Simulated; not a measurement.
# C2Rb2Os, a composed functional: a self-consistent calculation at fixed positions

Program: an electronic-structure code (development build), plane waves with its own PAW datasets. The cell is disordered. It was generated, and needn't be a real material.

## Input

Lengths are in Å, energies in eV and positions fractional. Keys for the starting density, mixing and convergence are left out.

```yaml
crystal:
  lattice:
    - [5.347946, 0.558972, 0.153816]
    - [-0.418393, 5.017475, 0.81841]
    - [-0.108967, -0.719024, 5.188195]
  atoms:
    - { symbol: C, position: [0.029897, 0.470925, 0.059423] }
    - { symbol: C, position: [0.016734, 0.938334, 0.021513] }
    - { symbol: Rb, position: [0.532948, 0.704952, 0.115401] }
    - { symbol: Rb, position: [0.314386, 0.222076, 0.624465] }
    - { symbol: Os, position: [0.914953, 0.732891, 0.617214] }
kpoints:
  mp_grid: { grid: [4, 4, 4], shift: [0.5, 0.0, 0.0] }
magnetization:
  spin_polarized: false
scf:
  occupations: { method: fermi_dirac, width: 0.0174 }
  lower_state_search: "off"
hamiltonian:
  pseudopotentials: { kind: paw }
  xc:
    exchange: { pbe: { weight: 1.0, kappa: 0.552, mu: 0.1475 } }
    correlation: pbesol
basis:
  ecutwfc: 420
```

## Result

- Free energy: -18222.3785 eV per cell, -3644.4757 eV per atom (its zero depends on the PAW datasets)
- Energy extrapolated to zero smearing: -18222.3746 eV per cell
- Valence electrons: 42
- k-points at the start of the run: 32
- Spin: not polarised

Electrons near each atom are the smooth valence density's integral over a sphere (radii in Å: C 1.06, Rb 1.40, Os 1.40). The spheres may overlap, only waves up to 11 Å⁻¹ are summed, and the values aren't ionic charges.

| Atom | Electrons |
|---|---|
| C 1 | 3.03 |
| C 2 | 3.07 |
| Rb 3 | 7.50 |
| Rb 4 | 7.48 |
| Os 5 | 14.29 |

Long-wave Fourier components of the smooth valence density, as its integral over the cell times exp(-iG·r), in electrons:

| h k l | d, Å | Re | Im |
|---|---|---|---|
| 1 0 0 | 5.377 | 8.94 | 0.94 |
| 0 0 1 | 5.237 | -3.02 | 7.54 |
| 0 1 0 | 5.098 | -2.28 | 13.4 |
| 1 0 -1 | 3.765 | -4.16 | -7.54 |
| 1 1 0 | 3.747 | -11.3 | 5.36 |
| 1 0 1 | 3.738 | -4.02 | 6.29 |
| 0 1 1 | 3.701 | -1.27 | 1.46 |
| 1 -1 0 | 3.653 | 11.0 | -8.19 |
| 0 1 -1 | 3.607 | -0.44 | -1.49 |
| 1 1 1 | 3.068 | -1.16 | -15.1 |
| 1 -1 -1 | 3.030 | -13.6 | 6.07 |
| 1 1 -1 | 3.028 | 15.5 | -2.33 |
| 1 -1 1 | 2.964 | 6.00 | 14.1 |
| 2 0 0 | 2.689 | 8.02 | 6.90 |

This state isn't known to be the ground state.
